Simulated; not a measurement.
# Mg2Te2, PBE: a self-consistent calculation at fixed positions

Program: an electronic-structure code (development build), plane waves with its own PAW datasets. The cell is strained, with displaced atoms. It was generated, and needn't be a real material.

## Input

Lengths are in Å, energies in eV and positions fractional. Keys for the starting density, mixing and convergence are left out.

```yaml
crystal:
  lattice:
    - [4.312986, 0.030049, 0.060706]
    - [-2.13047, 4.006064, -0.043759]
    - [0.098882, -0.025214, 7.456389]
  atoms:
    - { symbol: Mg, position: [0.343772, 0.674129, 0.008797] }
    - { symbol: Mg, position: [0.674409, 0.357251, 0.512454] }
    - { symbol: Te, position: [0.321845, 0.667075, 0.369302] }
    - { symbol: Te, position: [0.666302, 0.320392, 0.85578] }
kpoints:
  mp_grid: { grid: [5, 5, 3], shift: [0.0, 0.5, 0.5] }
magnetization:
  spin_polarized: false
scf:
  occupations: { method: fermi_dirac }
  lower_state_search: "off"
hamiltonian:
  pseudopotentials: { kind: paw }
  xc: pbe
basis:
  ecutwfc: 420
```

## Result

- Free energy: -17810.7491 eV per cell, -4452.6873 eV per atom (its zero depends on the PAW datasets)
- Energy extrapolated to zero smearing: -17810.7491 eV per cell
- Valence electrons: 52
- k-points at the start of the run: 38
- Spin: not polarised

Electrons near each atom are the smooth valence density's integral over a sphere (radii in Å: Mg 1.40, Te 1.40). The spheres may overlap, only waves up to 11 Å⁻¹ are summed, and the values aren't ionic charges.

| Atom | Electrons |
|---|---|
| Mg 1 | 8.90 |
| Mg 2 | 9.01 |
| Te 3 | 14.28 |
| Te 4 | 14.28 |

Long-wave Fourier components of the smooth valence density, as its integral over the cell times exp(-iG·r), in electrons:

| h k l | d, Å | Re | Im |
|---|---|---|---|
| 0 0 1 | 7.454 | -0.94 | 1.01 |
| 0 1 0 | 4.021 | -19.4 | 0.40 |
| 1 0 0 | 3.821 | -18.5 | 0.05 |
| 1 -1 0 | 3.779 | -19.6 | -0.27 |
| 0 0 2 | 3.727 | 11.7 | 20.0 |
| 0 1 -1 | 3.549 | -13.3 | 0.04 |
| 0 1 1 | 3.529 | 17.3 | 0.31 |
| 1 0 1 | 3.430 | -15.8 | -1.57 |
| 1 -1 1 | 3.408 | 13.8 | 1.65 |
| 1 0 -1 | 3.372 | 13.9 | 0.02 |
| 1 -1 -1 | 3.334 | -14.0 | 2.52 |
| 0 1 -2 | 2.743 | -6.05 | 8.96 |
| 0 1 2 | 2.724 | -6.18 | -4.75 |
| 1 0 2 | 2.697 | -4.67 | -7.76 |

This state isn't known to be the ground state.
